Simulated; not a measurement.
# Ni4As4Se4, PBE: a self-consistent calculation at fixed positions

Program: an electronic-structure code (development build), plane waves with its own PAW datasets. The cell is disordered. It was generated, and needn't be a real material.

## Input

Lengths are in Å, energies in eV and positions fractional. Keys for the starting density, mixing and convergence are left out.

```yaml
crystal:
  lattice:
    - [5.426649, 0.770088, 0.308923]
    - [-0.58595, 6.174091, -0.673635]
    - [0.902239, -0.36309, 6.129396]
  atoms:
    - { symbol: Ni, position: [0.492785, 0.330856, 0.939169] }
    - { symbol: Ni, position: [0.02615, 0.445587, 0.145337] }
    - { symbol: Ni, position: [0.096748, 0.841416, 0.344773] }
    - { symbol: Ni, position: [0.414498, 0.929514, 0.007735] }
    - { symbol: As, position: [0.257084, 0.651271, 0.70519] }
    - { symbol: As, position: [0.796186, 0.639585, 0.892234] }
    - { symbol: As, position: [0.378231, 0.306536, 0.394979] }
    - { symbol: As, position: [0.706148, 0.988722, 0.646874] }
    - { symbol: Se, position: [0.801896, 0.083958, 0.15453] }
    - { symbol: Se, position: [0.230794, 0.071056, 0.693629] }
    - { symbol: Se, position: [0.801678, 0.358622, 0.528919] }
    - { symbol: Se, position: [0.594354, 0.673224, 0.355715] }
kpoints:
  mp_grid: { grid: [4, 3, 3], shift: [0.0, 0.5, 0.5] }
magnetization:
  spin_polarized: false
scf:
  occupations: { method: fermi_dirac }
  lower_state_search: "off"
hamiltonian:
  pseudopotentials: { kind: paw }
  xc: pbe
basis:
  ecutwfc: 420
```

## Result

- Free energy: -64654.2856 eV per cell, -5387.8571 eV per atom (its zero depends on the PAW datasets)
- Energy extrapolated to zero smearing: -64654.1337 eV per cell
- Valence electrons: 196
- k-points at the start of the run: 19
- Spin: not polarised

Electrons near each atom are the smooth valence density's integral over a sphere (radii in Å: Ni 1.38, As 1.40, Se 1.40). The spheres may overlap, only waves up to 11 Å⁻¹ are summed, and the values aren't ionic charges.

| Atom | Electrons |
|---|---|
| Ni 1 | 17.37 |
| Ni 2 | 17.37 |
| Ni 3 | 17.34 |
| Ni 4 | 17.48 |
| As 5 | 14.02 |
| As 6 | 14.01 |
| As 7 | 14.01 |
| As 8 | 14.10 |
| Se 9 | 14.99 |
| Se 10 | 15.05 |
| Se 11 | 15.12 |
| Se 12 | 15.05 |

Long-wave Fourier components of the smooth valence density, as its integral over the cell times exp(-iG·r), in electrons:

| h k l | d, Å | Re | Im |
|---|---|---|---|
| 0 1 0 | 6.120 | 2.29 | -1.25 |
| 0 0 1 | 5.981 | 1.37 | -5.05 |
| 1 0 0 | 5.373 | -11.5 | 2.17 |
| 0 1 -1 | 4.751 | -0.46 | -9.27 |
| 1 0 1 | 4.470 | -3.20 | -14.7 |
| 1 1 0 | 4.200 | -1.33 | 0.72 |
| 0 1 1 | 3.922 | -0.52 | 3.81 |
| 1 -1 0 | 3.893 | -12.0 | -14.9 |
| 1 -1 1 | 3.752 | -3.23 | -2.19 |
| 1 0 -1 | 3.648 | -14.9 | 17.0 |
| 1 1 1 | 3.483 | -20.6 | -1.97 |
| 1 1 -1 | 3.394 | -23.3 | 5.02 |
| 0 2 0 | 3.060 | 7.49 | 15.6 |
| 0 0 2 | 2.991 | 3.75 | 1.63 |

This state isn't known to be the ground state.
